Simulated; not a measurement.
# In3Sm3Mg3, PBE: a self-consistent calculation at fixed positions

Program: an electronic-structure code (development build), plane waves with its own PAW datasets. The cell is a known structure type with other elements put in, then strained and with its atoms displaced. It was generated, and needn't be a real material.

## Input

Lengths are in Å, energies in eV and positions fractional. Keys for the starting density, mixing and convergence are left out.

```yaml
crystal:
  lattice:
    - [3.965343, 6.690326, 0.137002]
    - [-3.500182, 6.421765, 0.05701]
    - [0.049021, 0.068644, 4.798944]
  atoms:
    - { symbol: In, position: [0.362761, 0.315139, 0.497568] }
    - { symbol: In, position: [0.669336, 0.646888, 0.5133] }
    - { symbol: In, position: [0.006261, 0.983397, 0.988907] }
    - { symbol: Sm, position: [0.564775, 0.43607, 0.99324], spin: 5.0 }
    - { symbol: Sm, position: [0.423312, 0.999828, 0.989545], spin: -5.0 }
    - { symbol: Sm, position: [0.988914, 0.575489, 0.005847], spin: 5.0 }
    - { symbol: Mg, position: [0.236939, 0.771822, 0.48332] }
    - { symbol: Mg, position: [0.777325, 0.997784, 0.508911] }
    - { symbol: Mg, position: [0.003649, 0.256093, 0.507249] }
kpoints:
  mp_grid: { grid: [3, 3, 4], shift: [0.5, 0.0, 0.5] }
magnetization:
  spin_polarized: true
scf:
  occupations: { method: methfessel_paxton, width: 0.0993 }
hamiltonian:
  pseudopotentials: { kind: paw }
  xc: pbe
basis:
  ecutwfc: 420
```

## Result

- Free energy: -47300.9860 eV per cell, -5255.6651 eV per atom (its zero depends on the PAW datasets)
- Energy extrapolated to zero smearing: -47300.9807 eV per cell
- Valence electrons: 117
- k-points at the start of the run: 18
- Spin: collinear
- Total spin moment of the cell: about 5.9 μB

Electrons near each atom are the smooth valence density's integral over a sphere (radii in Å: In 1.40, Sm 1.40, Mg 1.40). The spheres may overlap, only waves up to 11 Å⁻¹ are summed, and the values aren't ionic charges. The spin moments are the program's own, from other spheres that don't overlap.

| Atom | Electrons | Spin moment, μB |
|---|---|---|
| In 1 | 11.61 | -0.01 |
| In 2 | 11.65 | 0.00 |
| In 3 | 11.60 | 0.00 |
| Sm 4 | 13.75 | 5.61 |
| Sm 5 | 13.74 | -5.65 |
| Sm 6 | 13.74 | 5.63 |
| Mg 7 | 8.97 | 0.00 |
| Mg 8 | 8.95 | 0.00 |
| Mg 9 | 8.99 | 0.00 |

Long-wave Fourier components of the smooth valence density, as its integral over the cell times exp(-iG·r), in electrons:

| h k l | d, Å | Re | Im |
|---|---|---|---|
| 1 0 0 | 6.681 | -1.32 | 0.58 |
| 1 1 0 | 6.542 | 0.67 | -1.08 |
| 0 1 0 | 6.285 | -1.20 | 0.77 |
| 0 0 1 | 4.797 | 0.84 | 2.28 |
| 1 0 1 | 3.956 | -0.63 | -1.87 |
| 1 1 1 | 3.921 | 0.91 | 0.24 |
| 2 1 0 | 3.886 | 5.64 | 2.21 |
| 1 0 -1 | 3.839 | 2.95 | -0.41 |
| 0 1 -1 | 3.818 | 0.26 | 1.60 |
| 1 1 -1 | 3.818 | -1.46 | 0.63 |
| 0 1 1 | 3.808 | 1.67 | 3.94 |
| 1 -1 0 | 3.725 | 9.19 | -9.29 |
| 1 2 0 | 3.652 | 9.14 | 3.23 |
| 2 0 0 | 3.341 | 17.2 | 3.72 |

A later search on this cell and these settings reached a state 2.8 meV per atom lower, so the state above isn't the ground state. An open f shell has many self-consistent states, and a run often ends in a higher one.
